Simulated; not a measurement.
# HoGaHSi, a composed functional: a self-consistent calculation at fixed positions

Program: an electronic-structure code (development build), plane waves with its own PAW datasets. The cell is a known structure type with other elements put in, then strained and with its atoms displaced. It was generated, and needn't be a real material.

## Input

Lengths are in Å, energies in eV and positions fractional. Keys for the starting density, mixing and convergence are left out.

```yaml
crystal:
  lattice:
    - [1.958831, 3.432103, -0.010341]
    - [-1.9745, 3.44115, 0.013141]
    - [-0.028048, 0.001931, 4.741778]
  atoms:
    - { symbol: Ho, position: [0.001384, 0.020601, 0.975563] }
    - { symbol: Ga, position: [0.666092, 0.677692, 0.566677] }
    - { symbol: H, position: [0.643643, 0.668565, 0.923437] }
    - { symbol: Si, position: [0.33792, 0.339237, 0.458819] }
kpoints:
  mp_grid: { grid: [5, 5, 4], shift: [0.0, 0.0, 0.5] }
magnetization:
  spin_polarized: false
scf:
  occupations: { method: fermi_dirac, width: 0.0579 }
  lower_state_search: "off"
hamiltonian:
  pseudopotentials: { kind: paw }
  xc: { exchange: { slater: 0.35, rpbe: 0.65 }, correlation: lyp }
basis:
  ecutwfc: 420
```

## Result

- Free energy: -15600.1260 eV per cell, -3900.0315 eV per atom (its zero depends on the PAW datasets)
- Energy extrapolated to zero smearing: -15599.9592 eV per cell
- Valence electrons: 39
- k-points at the start of the run: 50
- Spin: not polarised

Electrons near each atom are the smooth valence density's integral over a sphere (radii in Å: Ho 1.40, Ga 1.40, H 0.66, Si 1.40). The spheres may overlap, only waves up to 11 Å⁻¹ are summed, and the values aren't ionic charges.

| Atom | Electrons |
|---|---|
| Ho 1 | 18.99 |
| Ga 2 | 12.57 |
| H 3 | 0.71 |
| Si 4 | 3.53 |

Long-wave Fourier components of the smooth valence density, as its integral over the cell times exp(-iG·r), in electrons:

| h k l | d, Å | Re | Im |
|---|---|---|---|
| 0 0 1 | 4.742 | 5.26 | 6.88 |
| 1 1 0 | 3.437 | 8.21 | -9.45 |
| 0 1 0 | 3.420 | 9.11 | 6.17 |
| 1 0 0 | 3.407 | 8.51 | 7.54 |
| 0 1 1 | 2.788 | 12.9 | -7.18 |
| 1 1 1 | 2.784 | 21.0 | 3.54 |
| 1 1 -1 | 2.782 | 13.5 | 3.55 |
| 1 0 -1 | 2.780 | 20.3 | -5.95 |
| 0 1 -1 | 2.760 | 19.6 | -7.94 |
| 1 0 1 | 2.754 | 13.2 | -5.66 |
| 0 0 2 | 2.371 | 16.7 | -1.80 |
| 1 2 0 | 1.984 | 16.3 | -3.33 |
| 2 1 0 | 1.976 | 16.4 | -1.65 |
| 1 -1 0 | 1.966 | 16.4 | 1.68 |

This state isn't known to be the ground state.
